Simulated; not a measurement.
# NaBeH3, a composed functional: a self-consistent calculation at fixed positions

Program: an electronic-structure code (development build), plane waves with its own PAW datasets. The cell matches entry 4343940 of the Crystallography Open Database, at 1.044 times its volume per atom.

## Input

Lengths are in Å, energies in eV and positions fractional. Keys for the starting density, mixing and convergence are left out.

```yaml
crystal:
  lattice:
    - [3.313157, 0.0, 0.0]
    - [0.0, 3.313157, 0.0]
    - [0.0, 0.0, 3.313157]
  atoms:
    - { symbol: Na, position: [0.5, 0.5, 0.5] }
    - { symbol: Be, position: [0.0, 0.0, 0.0] }
    - { symbol: H, position: [0.0, 0.0, 0.5] }
    - { symbol: H, position: [0.5, 0.0, 0.0] }
    - { symbol: H, position: [0.0, 0.5, 0.0] }
kpoints:
  mp_grid: { grid: [5, 5, 5], shift: [0.5, 0.5, 0.5] }
magnetization:
  spin_polarized: false
scf:
  occupations: { method: fermi_dirac }
  lower_state_search: "off"
hamiltonian:
  pseudopotentials: { kind: paw }
  xc:
    exchange: { pbe: { weight: 1.0, kappa: 1.159, mu: 0.2523 } }
    correlation: { pbe: { weight: 1.0, beta: 0.0761 } }
basis:
  ecutwfc: 420
```

## Result

- Free energy: -1633.9902 eV per cell, -326.7980 eV per atom (its zero depends on the PAW datasets)
- Energy extrapolated to zero smearing: -1633.9902 eV per cell
- Valence electrons: 14
- k-points at the start of the run: 10
- Spin: not polarised

Electrons near each atom are the smooth valence density's integral over a sphere (radii in Å: Na 1.40, Be 1.31, H 0.66). The spheres may overlap, only waves up to 11 Å⁻¹ are summed, and the values aren't ionic charges.

| Atom | Electrons |
|---|---|
| Na 1 | 8.42 |
| Be 2 | 2.13 |
| H 3 | 0.72 |
| H 4 | 0.72 |
| H 5 | 0.72 |

Long-wave Fourier components of the smooth valence density, as its integral over the cell times exp(-iG·r), in electrons:

| h k l | d, Å | Re | Im |
|---|---|---|---|
| 0 0 1 | 3.313 | -5.44 | 0.00 |
| 0 1 0 | 3.313 | -5.44 | 0.00 |
| 1 0 0 | 3.313 | -5.44 | 0.00 |
| 0 1 1 | 2.343 | 5.47 | 0.00 |
| 0 1 -1 | 2.343 | 5.47 | 0.00 |
| 1 0 1 | 2.343 | 5.47 | 0.00 |
| 1 0 -1 | 2.343 | 5.47 | 0.00 |
| 1 1 0 | 2.343 | 5.47 | 0.00 |
| 1 -1 0 | 2.343 | 5.47 | 0.00 |
| 1 1 1 | 1.913 | -6.55 | 0.00 |
| 1 1 -1 | 1.913 | -6.55 | 0.00 |
| 1 -1 1 | 1.913 | -6.55 | 0.00 |
| 1 -1 -1 | 1.913 | -6.55 | 0.00 |
| 0 0 2 | 1.657 | 5.53 | 0.00 |

This state isn't known to be the ground state.
